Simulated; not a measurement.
# P4Zn4K4, a composed functional: a self-consistent calculation at fixed positions

Program: an electronic-structure code (development build), plane waves with its own PAW datasets. The cell is a slab in vacuum. It was generated, and needn't be a real material.

## Input

Lengths are in Å, energies in eV and positions fractional. Keys for the starting density, mixing and convergence are left out.

```yaml
crystal:
  lattice:
    - [4.175794, 0.0, 0.0]
    - [-0.182549, -10.275655, 0.0]
    - [0.0, 0.0, 14.18535]
  atoms:
    - { symbol: P, position: [0.604572, 0.222233, 0.129463] }
    - { symbol: P, position: [0.043796, 0.244562, 0.38918] }
    - { symbol: P, position: [0.045923, 0.740236, 0.228627] }
    - { symbol: P, position: [0.586077, 0.724831, 0.489081] }
    - { symbol: Zn, position: [0.56746, 0.743762, 0.103469] }
    - { symbol: Zn, position: [0.002008, 0.749448, 0.369014] }
    - { symbol: Zn, position: [0.06694, 0.263122, 0.216715] }
    - { symbol: Zn, position: [0.546529, 0.242942, 0.45482] }
    - { symbol: K, position: [0.028154, 0.042749, 0.043035] }
    - { symbol: K, position: [0.551975, 0.003965, 0.292552] }
    - { symbol: K, position: [0.062104, 0.486591, 0.040811] }
    - { symbol: K, position: [0.561595, 0.501252, 0.296416] }
kpoints:
  mp_grid: { grid: [4, 2, 1], shift: [0.0, 0.0, 0.0] }
magnetization:
  spin_polarized: false
scf:
  occupations: { method: fermi_dirac }
  lower_state_search: "off"
hamiltonian:
  pseudopotentials: { kind: paw }
  xc:
    exchange: { pbe: { weight: 1.0, kappa: 1.155, mu: 0.168 } }
    correlation: { pbe: { weight: 1.0, beta: 0.08 } }
basis:
  ecutwfc: 420
```

## Result

- Free energy: -22263.6842 eV per cell, -1855.3070 eV per atom (its zero depends on the PAW datasets)
- Energy extrapolated to zero smearing: -22263.5742 eV per cell
- Valence electrons: 104
- k-points at the start of the run: 6
- Spin: not polarised

Electrons near each atom are the smooth valence density's integral over a sphere (radii in Å: P 1.39, Zn 1.40, K 1.40). The spheres may overlap, only waves up to 11 Å⁻¹ are summed, and the values aren't ionic charges.

| Atom | Electrons |
|---|---|
| P 1 | 4.40 |
| P 2 | 4.50 |
| P 3 | 4.62 |
| P 4 | 3.99 |
| Zn 5 | 10.94 |
| Zn 6 | 11.51 |
| Zn 7 | 11.26 |
| Zn 8 | 11.21 |
| K 9 | 7.86 |
| K 10 | 7.83 |
| K 11 | 7.80 |
| K 12 | 7.84 |

Long-wave Fourier components of the smooth valence density, as its integral over the cell times exp(-iG·r), in electrons:

| h k l | d, Å | Re | Im |
|---|---|---|---|
| 0 0 1 | 14.185 | -0.24 | -63.5 |
| 0 1 0 | 10.276 | -1.26 | -2.81 |
| 0 1 1 | 8.322 | -1.37 | 4.23 |
| 0 1 -1 | 8.322 | 1.43 | 2.99 |
| 0 0 2 | 7.093 | 2.16 | 1.23 |
| 0 1 2 | 5.837 | 0.46 | 0.32 |
| 0 1 -2 | 5.837 | -0.07 | 0.24 |
| 0 2 0 | 5.138 | -28.8 | -6.09 |
| 0 2 1 | 4.831 | 15.8 | 17.1 |
| 0 2 -1 | 4.831 | 19.5 | -19.5 |
| 0 0 3 | 4.728 | 5.71 | -18.7 |
| 0 1 3 | 4.295 | 6.87 | 10.5 |
| 0 1 -3 | 4.295 | -7.21 | 12.1 |
| 1 0 0 | 4.175 | 1.50 | 5.42 |

This state isn't known to be the ground state.
